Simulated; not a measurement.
# Sr2N4, PBE: a self-consistent calculation at fixed positions

Program: an electronic-structure code (development build), plane waves with its own PAW datasets. The cell is strained, with displaced atoms. It was generated, and needn't be a real material.

## Input

Lengths are in Å, energies in eV and positions fractional. Keys for the starting density, mixing and convergence are left out.

```yaml
crystal:
  lattice:
    - [-1.770893, 5.774956, 3.122642]
    - [3.84397, 0.072541, 0.051307]
    - [1.915974, 2.016771, -3.201684]
  atoms:
    - { symbol: Sr, position: [0.998175, 0.000897, 0.003457] }
    - { symbol: Sr, position: [0.495066, 0.995336, 0.495229] }
    - { symbol: "N", position: [0.205696, 0.412793, 0.398017] }
    - { symbol: "N", position: [0.696036, 0.394542, 0.898683] }
    - { symbol: "N", position: [0.297229, 0.607136, 0.093384] }
    - { symbol: "N", position: [0.796273, 0.590284, 0.601969] }
kpoints:
  mp_grid: { grid: [3, 5, 5], shift: [0.5, 0.5, 0.0] }
magnetization:
  spin_polarized: false
scf:
  occupations: { method: fermi_dirac }
  lower_state_search: "off"
hamiltonian:
  pseudopotentials: { kind: paw }
  xc: pbe
basis:
  ecutwfc: 420
```

## Result

- Free energy: -8627.3046 eV per cell, -1437.8841 eV per atom (its zero depends on the PAW datasets)
- Energy extrapolated to zero smearing: -8627.2504 eV per cell
- Valence electrons: 40
- k-points at the start of the run: 38
- Spin: not polarised

Electrons near each atom are the smooth valence density's integral over a sphere (radii in Å: Sr 1.40, N 1.02). The spheres may overlap, only waves up to 11 Å⁻¹ are summed, and the values aren't ionic charges.

| Atom | Electrons |
|---|---|
| Sr 1 | 8.09 |
| Sr 2 | 8.10 |
| N 3 | 5.24 |
| N 4 | 5.23 |
| N 5 | 5.24 |
| N 6 | 5.23 |

Long-wave Fourier components of the smooth valence density, as its integral over the cell times exp(-iG·r), in electrons:

| h k l | d, Å | Re | Im |
|---|---|---|---|
| 1 0 0 | 6.594 | -0.30 | -0.24 |
| 0 0 1 | 3.781 | 0.12 | -0.13 |
| 0 1 1 | 3.361 | 0.57 | -0.53 |
| 1 0 1 | 3.359 | -0.98 | 0.04 |
| 0 1 0 | 3.335 | -1.25 | 0.21 |
| 1 -1 0 | 3.308 | -0.54 | 0.03 |
| 2 0 0 | 3.297 | -1.39 | 0.27 |
| 1 -1 -1 | 3.256 | -1.15 | 0.02 |
| 1 0 -1 | 3.206 | 13.7 | 0.15 |
| 1 1 1 | 2.788 | 21.1 | 0.47 |
| 1 1 0 | 2.727 | 0.53 | -0.06 |
| 2 -1 0 | 2.684 | 20.1 | 0.52 |
| 2 -1 -1 | 2.616 | -0.06 | 0.32 |
| 2 0 1 | 2.554 | 0.21 | -0.49 |

This state isn't known to be the ground state.
